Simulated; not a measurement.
# Dy2Cl4, r2SCAN: a self-consistent calculation at fixed positions

Program: an electronic-structure code (development build), plane waves with its own PAW datasets. The cell is a known structure type with other elements put in, at an estimated volume. It was generated, and needn't be a real material.

## Input

Lengths are in Å, energies in eV and positions fractional. Keys for the starting density, mixing and convergence are left out.

```yaml
crystal:
  lattice:
    - [3.2908287, 3.2908287, 0.0]
    - [-3.2908287, 3.2908287, 0.0]
    - [0.0, 0.0, 6.58165739]
  atoms:
    - { symbol: Dy, position: [0.0, 0.0, 0.0], spin: 4.0 }
    - { symbol: Dy, position: [0.5, 0.5, 0.5], spin: 4.0 }
    - { symbol: Cl, position: [0.5, 0.0, 0.25] }
    - { symbol: Cl, position: [0.0, 0.5, 0.75] }
    - { symbol: Cl, position: [0.5, 0.0, 0.75] }
    - { symbol: Cl, position: [0.0, 0.5, 0.25] }
kpoints:
  mp_grid: { grid: [4, 4, 3], shift: [0.5, 0.5, 0.0] }
magnetization:
  spin_polarized: true
scf:
  occupations: { method: fermi_dirac, width: 0.0381 }
hamiltonian:
  pseudopotentials: { kind: paw }
  xc: r2scan
basis:
  ecutwfc: 500
```

## Result

- Free energy: -25585.3239 eV per cell, -4264.2207 eV per atom (its zero depends on the PAW datasets)
- Energy extrapolated to zero smearing: -25585.3101 eV per cell
- Valence electrons: 68
- k-points at the start of the run: 24 (the crystal's symmetry wasn't imposed)
- Spin: collinear
- Total spin moment of the cell: about 8.3 μB

Electrons near each atom are the smooth valence density's integral over a sphere (radii in Å: Dy 1.40, Cl 1.28). The spheres may overlap, only waves up to 11 Å⁻¹ are summed, and the values aren't ionic charges. The spin moments are the program's own, from other spheres that don't overlap.

| Atom | Electrons | Spin moment, μB |
|---|---|---|
| Dy 1 | 17.91 | 4.10 |
| Dy 2 | 17.91 | 4.10 |
| Cl 3 | 6.33 | -0.01 |
| Cl 4 | 6.33 | -0.01 |
| Cl 5 | 6.33 | -0.01 |
| Cl 6 | 6.33 | -0.01 |

Long-wave Fourier components of the smooth valence density, as the integral over the cell of the density times exp(-iG·r), in electrons:

| h k l | d, Å | Re | Im |
|---|---|---|---|
| 0 1 1 | 3.800 | 29.3 | 0.00 |
| 0 1 -1 | 3.800 | 29.3 | 0.00 |
| 1 0 1 | 3.800 | 29.3 | 0.00 |
| 1 0 -1 | 3.800 | 29.3 | 0.00 |
| 1 1 0 | 3.291 | 11.1 | 0.00 |
| 1 -1 0 | 3.291 | 11.1 | 0.00 |
| 0 0 2 | 3.291 | 11.1 | 0.00 |
| 0 2 0 | 2.327 | 29.6 | 0.00 |
| 2 0 0 | 2.327 | 29.6 | 0.00 |
| 1 1 2 | 2.327 | 29.6 | 0.00 |
| 1 1 -2 | 2.327 | 29.6 | 0.00 |
| 1 -1 2 | 2.327 | 29.6 | 0.00 |
| 1 -1 -2 | 2.327 | 29.6 | 0.00 |
| 1 2 1 | 1.984 | 17.4 | 0.00 |

This state isn't known to be the ground state. An open f shell has many self-consistent states, and a run often ends in a higher one.
